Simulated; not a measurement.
# O2S2Pr2Cu2, PBE: a self-consistent calculation at fixed positions

Program: an electronic-structure code (development build), plane waves with its own PAW datasets. The cell is disordered. It was generated, and needn't be a real material.

## Input

Lengths are in Å, energies in eV and positions fractional. Keys for the starting density, mixing and convergence are left out.

```yaml
crystal:
  lattice:
    - [5.139728, 1.519115, 0.084341]
    - [-0.035379, 4.986896, 0.04895]
    - [0.049855, 0.050609, 5.397834]
  atoms:
    - { symbol: O, position: [0.882932, 0.058948, 0.545325] }
    - { symbol: O, position: [0.2269, 0.891502, 0.838127] }
    - { symbol: S, position: [0.295439, 0.570023, 0.424682] }
    - { symbol: S, position: [0.174723, 0.010969, 0.295199] }
    - { symbol: Pr, position: [0.662893, 0.086265, 0.101655] }
    - { symbol: Pr, position: [0.034368, 0.477794, 0.863281] }
    - { symbol: Cu, position: [0.462247, 0.069827, 0.604358] }
    - { symbol: Cu, position: [0.742922, 0.556334, 0.392859] }
kpoints:
  mp_grid: { grid: [4, 4, 4], shift: [0.0, 0.0, 0.0] }
magnetization:
  spin_polarized: false
scf:
  occupations: { method: fermi_dirac }
  lower_state_search: "off"
hamiltonian:
  pseudopotentials: { kind: paw }
  xc: pbe
basis:
  ecutwfc: 420
```

## Result

- Free energy: -30055.7639 eV per cell, -3756.9705 eV per atom (its zero depends on the PAW datasets)
- Energy extrapolated to zero smearing: -30055.3151 eV per cell
- Valence electrons: 88
- k-points at the start of the run: 36
- Spin: not polarised

Electrons near each atom are the smooth valence density's integral over a sphere (radii in Å: O 0.95, S 1.32, Pr 1.40, Cu 1.40). The spheres may overlap, only waves up to 11 Å⁻¹ are summed, and the values aren't ionic charges.

| Atom | Electrons |
|---|---|
| O 1 | 5.47 |
| O 2 | 5.47 |
| S 3 | 5.38 |
| S 4 | 5.43 |
| Pr 5 | 10.45 |
| Pr 6 | 10.41 |
| Cu 7 | 18.58 |
| Cu 8 | 18.39 |

Long-wave Fourier components of the smooth valence density, as its integral over the cell times exp(-iG·r), in electrons:

| h k l | d, Å | Re | Im |
|---|---|---|---|
| 0 0 1 | 5.396 | -21.0 | 0.94 |
| 1 0 0 | 5.149 | -7.58 | 8.95 |
| 0 1 0 | 4.792 | 7.81 | -4.15 |
| 1 1 0 | 4.122 | -16.3 | -5.99 |
| 1 0 1 | 3.769 | 27.7 | -8.11 |
| 1 0 -1 | 3.683 | -4.27 | -6.71 |
| 0 1 1 | 3.605 | 4.29 | 11.4 |
| 0 1 -1 | 3.562 | -4.23 | -12.1 |
| 1 1 1 | 3.322 | -0.08 | 0.93 |
| 1 1 -1 | 3.231 | 13.7 | 17.9 |
| 1 -1 0 | 3.106 | -15.8 | -17.5 |
| 1 -1 1 | 2.699 | -6.32 | -0.05 |
| 0 0 2 | 2.698 | 8.16 | 4.38 |
| 1 -1 -1 | 2.685 | -3.39 | 25.8 |

This state isn't known to be the ground state.
